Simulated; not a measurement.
# N2Ge2Ca6, a composed functional: a self-consistent calculation at fixed positions

Program: an electronic-structure code (development build), plane waves with its own PAW datasets. The cell is a slab in vacuum. It was generated, and needn't be a real material.

## Input

Lengths are in Å, energies in eV and positions fractional. Keys for the starting density, mixing and convergence are left out.

```yaml
crystal:
  lattice:
    - [6.943262, 0.0, 0.0]
    - [-0.04731, -4.817377, 0.0]
    - [0.0, 0.0, 22.22730565]
  atoms:
    - { symbol: "N", position: [0.14566, 0.429886, 0.45952953] }
    - { symbol: "N", position: [0.595432, 0.441567, 0.61305671] }
    - { symbol: Ge, position: [0.594464, 0.969893, 0.45995088] }
    - { symbol: Ge, position: [0.086935, 0.024719, 0.61758748] }
    - { symbol: Ca, position: [0.146682, 0.996264, 0.46075093] }
    - { symbol: Ca, position: [0.618276, 0.968736, 0.61546194] }
    - { symbol: Ca, position: [0.859637, 0.473086, 0.38241252] }
    - { symbol: Ca, position: [0.364827, 0.513652, 0.53974413] }
    - { symbol: Ca, position: [0.365314, 0.518726, 0.391396] }
    - { symbol: Ca, position: [0.838047, 0.473079, 0.53266648] }
kpoints:
  mp_grid: { grid: [3, 4, 1], shift: [0.5, 0.0, 0.0] }
magnetization:
  spin_polarized: false
scf:
  occupations: { method: fermi_dirac }
  lower_state_search: "off"
hamiltonian:
  pseudopotentials: { kind: paw }
  xc: { exchange: r2scan, correlation: pbe }
efield:
  axis: 3
  dipole_correction: true
basis:
  ecutwfc: 500
```

## Result

- Free energy: -20305.9896 eV per cell, -2030.5990 eV per atom (its zero depends on the PAW datasets)
- Energy extrapolated to zero smearing: -20305.8405 eV per cell
- Valence electrons: 98
- k-points at the start of the run: 7
- Spin: not polarised

Electrons near each atom are the smooth valence density's integral over a sphere (radii in Å: N 1.02, Ge 1.40, Ca 1.40). The spheres may overlap, only waves up to 11 Å⁻¹ are summed, and the values aren't ionic charges.

| Atom | Electrons |
|---|---|
| N 1 | 4.85 |
| N 2 | 4.64 |
| Ge 3 | 12.80 |
| Ge 4 | 12.53 |
| Ca 5 | 8.67 |
| Ca 6 | 8.45 |
| Ca 7 | 8.30 |
| Ca 8 | 8.55 |
| Ca 9 | 8.56 |
| Ca 10 | 8.42 |

Long-wave Fourier components of the smooth valence density, as its integral over the cell times exp(-iG·r), in electrons:

| h k l | d, Å | Re | Im |
|---|---|---|---|
| 0 0 1 | 22.227 | -83.3 | 3.70 |
| 0 0 2 | 11.114 | 47.5 | -4.08 |
| 0 0 3 | 7.409 | -8.64 | -0.36 |
| 1 0 0 | 6.943 | -3.35 | -0.64 |
| 1 0 1 | 6.627 | 2.18 | 1.79 |
| 1 0 -1 | 6.627 | 5.17 | 0.32 |
| 1 0 2 | 5.888 | -1.35 | -3.33 |
| 1 0 -2 | 5.888 | -6.99 | -0.61 |
| 0 0 4 | 5.557 | -16.2 | 8.04 |
| 1 0 3 | 5.066 | 0.09 | 4.27 |
| 1 0 -3 | 5.066 | 7.65 | 0.93 |
| 0 1 0 | 4.817 | 0.39 | -2.62 |
| 0 1 1 | 4.708 | 1.37 | 13.9 |
| 0 1 -1 | 4.708 | -1.38 | -10.0 |

This state isn't known to be the ground state.
